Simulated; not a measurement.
# MnSnIr, PBE: a self-consistent calculation at fixed positions

Program: an electronic-structure code (development build), plane waves with its own PAW datasets. The cell matches entry 1522487 of the Crystallography Open Database, at 1.032 times its volume per atom.

## Input

Lengths are in Å, energies in eV and positions fractional. Keys for the starting density, mixing and convergence are left out.

```yaml
crystal:
  lattice:
    - [0.0, 3.123232, 3.123232]
    - [3.123232, 0.0, 3.123232]
    - [3.123232, 3.123232, 0.0]
  atoms:
    - { symbol: Mn, position: [0.0, 0.0, 0.0] }
    - { symbol: Sn, position: [0.25, 0.25, 0.25] }
    - { symbol: Ir, position: [0.5, 0.5, 0.5] }
kpoints:
  mp_grid: { grid: [5, 5, 5], shift: [0.0, 0.0, 0.0] }
magnetization:
  spin_polarized: false
scf:
  occupations: { method: fermi_dirac }
  lower_state_search: "off"
hamiltonian:
  pseudopotentials: { kind: paw }
  xc: pbe
basis:
  ecutwfc: 420
```

## Result

- Free energy: -21855.8894 eV per cell, -7285.2965 eV per atom (its zero depends on the PAW datasets)
- Energy extrapolated to zero smearing: -21855.7510 eV per cell
- Valence electrons: 46
- k-points at the start of the run: 10
- Spin: not polarised

Electrons near each atom are the smooth valence density's integral over a sphere (radii in Å: Mn 1.40, Sn 1.40, Ir 1.40). The spheres may overlap, only waves up to 11 Å⁻¹ are summed, and the values aren't ionic charges.

| Atom | Electrons |
|---|---|
| Mn 1 | 14.18 |
| Sn 2 | 12.53 |
| Ir 3 | 15.80 |

Long-wave Fourier components of the smooth valence density, as its integral over the cell times exp(-iG·r), in electrons:

| h k l | d, Å | Re | Im |
|---|---|---|---|
| 1 1 1 | 3.606 | -0.17 | 9.33 |
| 0 0 1 | 3.606 | -0.17 | -9.33 |
| 0 1 0 | 3.606 | -0.17 | -9.33 |
| 1 0 0 | 3.606 | -0.17 | -9.33 |
| 0 1 1 | 3.123 | 12.5 | 0.00 |
| 1 0 1 | 3.123 | 12.5 | 0.00 |
| 1 1 0 | 3.123 | 12.5 | 0.00 |
| 1 1 2 | 2.208 | 20.9 | 0.00 |
| 1 2 1 | 2.208 | 20.9 | 0.00 |
| 1 -1 0 | 2.208 | 20.9 | 0.00 |
| 2 1 1 | 2.208 | 20.9 | 0.00 |
| 0 1 -1 | 2.208 | 20.9 | 0.00 |
| 1 0 -1 | 2.208 | 20.9 | 0.00 |
| 0 2 1 | 1.883 | 2.01 | 4.72 |

This state isn't known to be the ground state.
